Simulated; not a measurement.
# Sc8Ga8Ni16O, a composed functional: a self-consistent calculation at fixed positions

Program: an electronic-structure code (development build), plane waves with its own PAW datasets. The cell is a crystal's, with a point defect. It was generated, and needn't be a real material.

## Input

Lengths are in Å, energies in eV and positions fractional. Keys for the starting density, mixing and convergence are left out.

```yaml
crystal:
  lattice:
    - [-6.026344, -6.23412, 0.120988]
    - [5.826165, 0.079191, 5.800886]
    - [-6.158066, 0.010734, 6.132787]
  atoms:
    - { symbol: Sc, position: [0.495857, 0.239001, 0.242275] }
    - { symbol: Sc, position: [0.497359, 0.752109, 0.25615] }
    - { symbol: Sc, position: [0.00037, 0.249179, 0.747504] }
    - { symbol: Sc, position: [0.494321, 0.257895, 0.762537] }
    - { symbol: Sc, position: [0.013875, 0.756014, 0.741736] }
    - { symbol: Sc, position: [0.511742, 0.753717, 0.744807] }
    - { symbol: Sc, position: [0.995918, 0.256664, 0.250793] }
    - { symbol: Sc, position: [0.99863, 0.749688, 0.245493] }
    - { symbol: Ga, position: [0.986415, 0.986534, 0.010226] }
    - { symbol: Ga, position: [0.006244, 0.495172, 0.985137] }
    - { symbol: Ga, position: [0.501903, 0.983408, 0.502721] }
    - { symbol: Ga, position: [0.995193, 0.997463, 0.517428] }
    - { symbol: Ga, position: [0.497456, 0.504868, 0.515679] }
    - { symbol: Ga, position: [0.002383, 0.495722, 0.502392] }
    - { symbol: Ga, position: [0.497125, 6.2e-05, 0.006352] }
    - { symbol: Ga, position: [0.49094, 0.487816, 0.001415] }
    - { symbol: Ni, position: [0.746608, 0.116957, 0.13175] }
    - { symbol: Ni, position: [0.74551, 0.633462, 0.117766] }
    - { symbol: Ni, position: [0.240496, 0.127659, 0.634762] }
    - { symbol: Ni, position: [0.743466, 0.108553, 0.613143] }
    - { symbol: Ni, position: [0.239437, 0.621632, 0.624652] }
    - { symbol: Ni, position: [0.763564, 0.627676, 0.621694] }
    - { symbol: Ni, position: [0.255856, 0.13222, 0.116743] }
    - { symbol: Ni, position: [0.252517, 0.624051, 0.122605] }
    - { symbol: Ni, position: [0.254483, 0.377613, 0.382338] }
    - { symbol: Ni, position: [0.252195, 0.878273, 0.370601] }
    - { symbol: Ni, position: [0.749352, 0.39698, 0.878613] }
    - { symbol: Ni, position: [0.254733, 0.385124, 0.869855] }
    - { symbol: Ni, position: [0.763074, 0.877108, 0.865274] }
    - { symbol: Ni, position: [0.246106, 0.861911, 0.879758] }
    - { symbol: Ni, position: [0.750563, 0.374175, 0.372292] }
    - { symbol: Ni, position: [0.754533, 0.872482, 0.376729] }
    - { symbol: O, position: [0.653677, 0.685873, 0.537297] }
kpoints:
  mp_grid: { grid: [3, 3, 3], shift: [0.0, 0.0, 0.0] }
magnetization:
  spin_polarized: false
scf:
  occupations: { method: cold, width: 0.0699 }
  lower_state_search: "off"
hamiltonian:
  pseudopotentials: { kind: paw }
  xc: { exchange: { rpw86: 0.28, slater: 0.72 }, correlation: pbesol }
basis:
  ecutwfc: 420
```

## Result

- Free energy: -139599.3958 eV per cell, -4230.2847 eV per atom (its zero depends on the PAW datasets)
- Energy extrapolated to zero smearing: -139599.3980 eV per cell
- Valence electrons: 486
- k-points at the start of the run: 14
- Spin: not polarised

Electrons near each atom are the smooth valence density's integral over a sphere (radii in Å: Sc 1.40, Ga 1.40, Ni 1.38, O 0.95). The spheres may overlap, only waves up to 11 Å⁻¹ are summed, and the values aren't ionic charges.

| Atom | Electrons |
|---|---|
| Sc 1 | 9.86 |
| Sc 2 | 9.91 |
| Sc 3 | 9.87 |
| Sc 4 | 9.84 |
| Sc 5 | 9.98 |
| Sc 6 | 10.37 |
| Sc 7 | 9.88 |
| Sc 8 | 9.89 |
| Ga 9 | 12.32 |
| Ga 10 | 12.29 |
| Ga 11 | 12.29 |
| Ga 12 | 12.34 |
| Ga 13 | 13.79 |
| Ga 14 | 12.30 |
| Ga 15 | 12.25 |
| Ga 16 | 12.36 |
| Ni 17 | 17.76 |
| Ni 18 | 17.68 |
| Ni 19 | 17.70 |
| Ni 20 | 17.76 |
| Ni 21 | 17.85 |
| Ni 22 | 18.59 |
| Ni 23 | 17.76 |
| Ni 24 | 17.70 |
| Ni 25 | 17.71 |
| Ni 26 | 17.76 |
| Ni 27 | 17.76 |
| Ni 28 | 17.80 |
| Ni 29 | 17.74 |
| Ni 30 | 17.70 |
| Ni 31 | 17.65 |
| Ni 32 | 18.94 |
| O 33 | 6.39 |

Long-wave Fourier components of the smooth valence density, as the integral over the cell of the density times exp(-iG·r), in electrons:

| h k l | d, Å | Re | Im |
|---|---|---|---|
| 0 0 1 | 7.125 | -5.47 | 4.97 |
| 1 0 1 | 7.108 | 1.72 | -3.13 |
| 1 -1 0 | 6.911 | 9.24 | 4.23 |
| 0 1 0 | 6.793 | -3.37 | 11.5 |
| 1 0 0 | 6.199 | -0.96 | 3.66 |
| 1 -1 1 | 5.985 | -2.58 | -0.81 |
| 0 1 1 | 5.959 | -4.22 | -11.3 |
| 1 0 2 | 4.345 | -1.28 | 5.51 |
| 2 -1 1 | 4.331 | 2.77 | 5.62 |
| 1 -1 -1 | 4.329 | -3.91 | -15.0 |
| 0 1 -1 | 4.280 | 3.05 | -0.51 |
| 1 1 1 | 4.264 | 3.62 | 3.50 |
| 1 -2 0 | 4.110 | -0.92 | 1.52 |
| 1 0 -1 | 3.736 | -1.91 | -10.7 |

This state isn't known to be the ground state. Spin polarisation was switched off, and a magnetic state may lie much lower.
